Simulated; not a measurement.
# Sb2Mn4Na6O11, PBE: a self-consistent calculation at fixed positions

Program: an electronic-structure code (development build), plane waves with its own PAW datasets. The cell is a crystal's, with a point defect. It was generated, and needn't be a real material.

## Input

Lengths are in Å, energies in eV and positions fractional. Keys for the starting density, mixing and convergence are left out.

```yaml
crystal:
  lattice:
    - [3.585329, 0.219792, 5.603243]
    - [2.561832, -4.597295, -0.09356]
    - [4.533619, 4.628406, -5.403433]
  atoms:
    - { symbol: Sb, position: [0.002977, 0.001044, 0.995015] }
    - { symbol: Sb, position: [0.504446, 0.485321, 0.50126] }
    - { symbol: Mn, position: [0.339207, 0.996047, 0.331797] }
    - { symbol: Mn, position: [0.819901, 0.500013, 0.841707] }
    - { symbol: Mn, position: [0.16624, 0.504194, 0.160987] }
    - { symbol: Mn, position: [0.662331, 0.987025, 0.66385] }
    - { symbol: Na, position: [0.997967, 0.507535, 0.494768] }
    - { symbol: Na, position: [0.49487, 0.011834, 0.001701] }
    - { symbol: Na, position: [0.165439, 0.990992, 0.664621] }
    - { symbol: Na, position: [0.657144, 0.487623, 0.164587] }
    - { symbol: Na, position: [0.336811, 0.493343, 0.822653] }
    - { symbol: Na, position: [0.844382, 0.996874, 0.341285] }
    - { symbol: O, position: [0.21271, 0.734392, 0.423917] }
    - { symbol: O, position: [0.704729, 0.224994, 0.923211] }
    - { symbol: O, position: [0.125808, 0.243449, 0.921838] }
    - { symbol: O, position: [0.626525, 0.740759, 0.424814] }
    - { symbol: O, position: [0.272378, 0.775503, 0.083187] }
    - { symbol: O, position: [0.791166, 0.246781, 0.580394] }
    - { symbol: O, position: [0.357528, 0.257545, 0.573779] }
    - { symbol: O, position: [0.870392, 0.762301, 0.076014] }
    - { symbol: O, position: [0.974494, 0.768293, 0.768272] }
    - { symbol: O, position: [0.02964, 0.220226, 0.21122] }
    - { symbol: O, position: [0.519818, 0.727187, 0.718276] }
kpoints:
  mp_grid: { grid: [3, 4, 3], shift: [0.0, 0.0, 0.5] }
magnetization:
  spin_polarized: false
scf:
  occupations: { method: fermi_dirac }
  lower_state_search: "off"
hamiltonian:
  pseudopotentials: { kind: paw }
  xc: pbe
total_charge: -2
basis:
  ecutwfc: 420
```

## Result

- Free energy: -43700.5069 eV per cell, -1900.0220 eV per atom (its zero depends on the PAW datasets)
- Energy extrapolated to zero smearing: -43700.2110 eV per cell
- Valence electrons: 212
- k-points at the start of the run: 19
- Spin: not polarised

Electrons near each atom are the smooth valence density's integral over a sphere (radii in Å: Sb 1.40, Mn 1.40, Na 1.40, O 0.95). The spheres may overlap, only waves up to 11 Å⁻¹ are summed, and the values aren't ionic charges.

| Atom | Electrons |
|---|---|
| Sb 1 | 14.14 |
| Sb 2 | 13.79 |
| Mn 3 | 14.48 |
| Mn 4 | 14.57 |
| Mn 5 | 14.66 |
| Mn 6 | 14.71 |
| Na 7 | 8.45 |
| Na 8 | 8.47 |
| Na 9 | 8.56 |
| Na 10 | 8.46 |
| Na 11 | 8.51 |
| Na 12 | 8.50 |
| O 13 | 5.69 |
| O 14 | 5.70 |
| O 15 | 5.75 |
| O 16 | 5.72 |
| O 17 | 5.74 |
| O 18 | 5.69 |
| O 19 | 5.74 |
| O 20 | 5.72 |
| O 21 | 5.70 |
| O 22 | 5.75 |
| O 23 | 5.75 |

Long-wave Fourier components of the smooth valence density, as its integral over the cell times exp(-iG·r), in electrons:

| h k l | d, Å | Re | Im |
|---|---|---|---|
| 0 0 1 | 8.096 | 0.81 | 6.02 |
| 1 0 0 | 6.370 | 4.38 | 0.17 |
| 1 0 -1 | 5.562 | 47.3 | 5.70 |
| 0 1 0 | 5.067 | 2.20 | 5.28 |
| 0 1 -1 | 4.652 | -3.63 | -2.29 |
| 1 0 1 | 4.589 | 3.61 | -5.76 |
| 1 1 -1 | 4.378 | 5.14 | -0.22 |
| 1 1 0 | 4.365 | 3.98 | -3.52 |
| 0 0 2 | 4.048 | 8.24 | -3.18 |
| 0 1 1 | 4.010 | 2.73 | -3.58 |
| 1 0 -2 | 3.766 | 0.81 | -0.16 |
| 1 -1 0 | 3.659 | -1.69 | 1.76 |
| 1 1 -2 | 3.484 | -4.51 | 5.38 |
| 1 1 1 | 3.465 | -3.98 | -0.90 |

This state isn't known to be the ground state.
